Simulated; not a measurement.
# Ti2Sc2O4, PBE with spin-orbit coupling: a self-consistent calculation at fixed positions

Program: an electronic-structure code (development build), plane waves with its own PAW datasets. The cell is a known structure type with other elements put in, at an estimated volume. It was generated, and needn't be a real material.

## Input

Lengths are in Å, energies in eV and positions fractional. Keys for the starting density, mixing and convergence are left out.

```yaml
crystal:
  lattice:
    - [3.22815897, 0.0, 0.0]
    - [-1.61407998, 2.7956691, 0.0]
    - [0.0, 0.0, 11.43680358]
  atoms:
    - { symbol: Ti, position: [0.3333, 0.6667, 0.25], spin: 1, spin_axis: [0.0, 0.0, 1.0] }
    - { symbol: Ti, position: [0.6666, 0.3333, 0.75], spin: 1, spin_axis: [0.0, 0.0, 1.0] }
    - { symbol: Sc, position: [0.0, 0.0, 0.0] }
    - { symbol: Sc, position: [0.0, 0.0, 0.5] }
    - { symbol: O, position: [0.3333, 0.6667, 0.08955] }
    - { symbol: O, position: [0.6666, 0.3333, 0.58955] }
    - { symbol: O, position: [0.3333, 0.6667, 0.41045] }
    - { symbol: O, position: [0.6667, 0.3334, 0.91045] }
kpoints:
  mp_grid: { grid: [6, 6, 2], shift: [0.0, 0.0, 0.5] }
magnetization:
  noncollinear: true
  spin_orbit: true
scf:
  occupations: { method: fermi_dirac }
hamiltonian:
  pseudopotentials: { kind: paw_fr }
  xc: pbe
basis:
  ecutwfc: 420
```

## Result

- Free energy: -11552.0915 eV per cell, -1444.0114 eV per atom (its zero depends on the PAW datasets)
- Energy extrapolated to zero smearing: -11552.0116 eV per cell
- Valence electrons: 70
- k-points at the start of the run: 72
- Spin: spinor wavefunctions
- Total spin moment of the cell: about (0.0, 0.0, 1.2) μB

Electrons near each atom are the smooth valence density's integral over a sphere (radii in Å: Ti 1.40, Sc 1.40, O 0.95). The spheres may overlap, only waves up to 11 Å⁻¹ are summed, and the values aren't ionic charges. The spin moments are the program's own, under a smooth weight round each atom that overlaps its neighbours', so an atom can show some of a neighbour's spin and they needn't add up to the total.

| Atom | Electrons | Spin moment (x, y, z), μB |
|---|---|---|
| Ti 1 | 11.54 | 0.00, 0.00, 0.36 |
| Ti 2 | 11.54 | 0.00, 0.00, 0.36 |
| Sc 3 | 10.05 | 0.00, 0.00, 0.03 |
| Sc 4 | 10.05 | 0.00, 0.00, 0.03 |
| O 5 | 5.82 | 0.00, 0.00, 0.03 |
| O 6 | 5.82 | 0.00, 0.00, 0.03 |
| O 7 | 5.82 | 0.00, 0.00, 0.03 |
| O 8 | 5.82 | 0.00, 0.00, 0.03 |

Long-wave Fourier components of the smooth valence density, as its integral over the cell times exp(-iG·r), in electrons:

| h k l | d, Å | Re | Im |
|---|---|---|---|
| 0 0 2 | 5.718 | 7.25 | 0.00 |
| 0 0 4 | 2.859 | 15.5 | 0.00 |
| 0 1 0 | 2.796 | -3.46 | 0.00 |
| 1 -1 0 | 2.796 | -3.47 | 0.00 |
| 1 0 0 | 2.796 | -3.46 | 0.00 |
| 0 1 1 | 2.716 | 19.3 | 0.00 |
| 0 1 -1 | 2.716 | -19.3 | 0.00 |
| 1 -1 1 | 2.716 | 19.3 | 0.01 |
| 1 -1 -1 | 2.716 | -19.3 | -0.01 |
| 1 0 1 | 2.716 | -19.3 | 0.00 |
| 1 0 -1 | 2.716 | 19.3 | 0.01 |
| 0 1 2 | 2.512 | 13.5 | 0.00 |
| 0 1 -2 | 2.512 | 13.5 | 0.00 |
| 1 -1 2 | 2.512 | 13.5 | 0.00 |

This state isn't known to be the ground state.
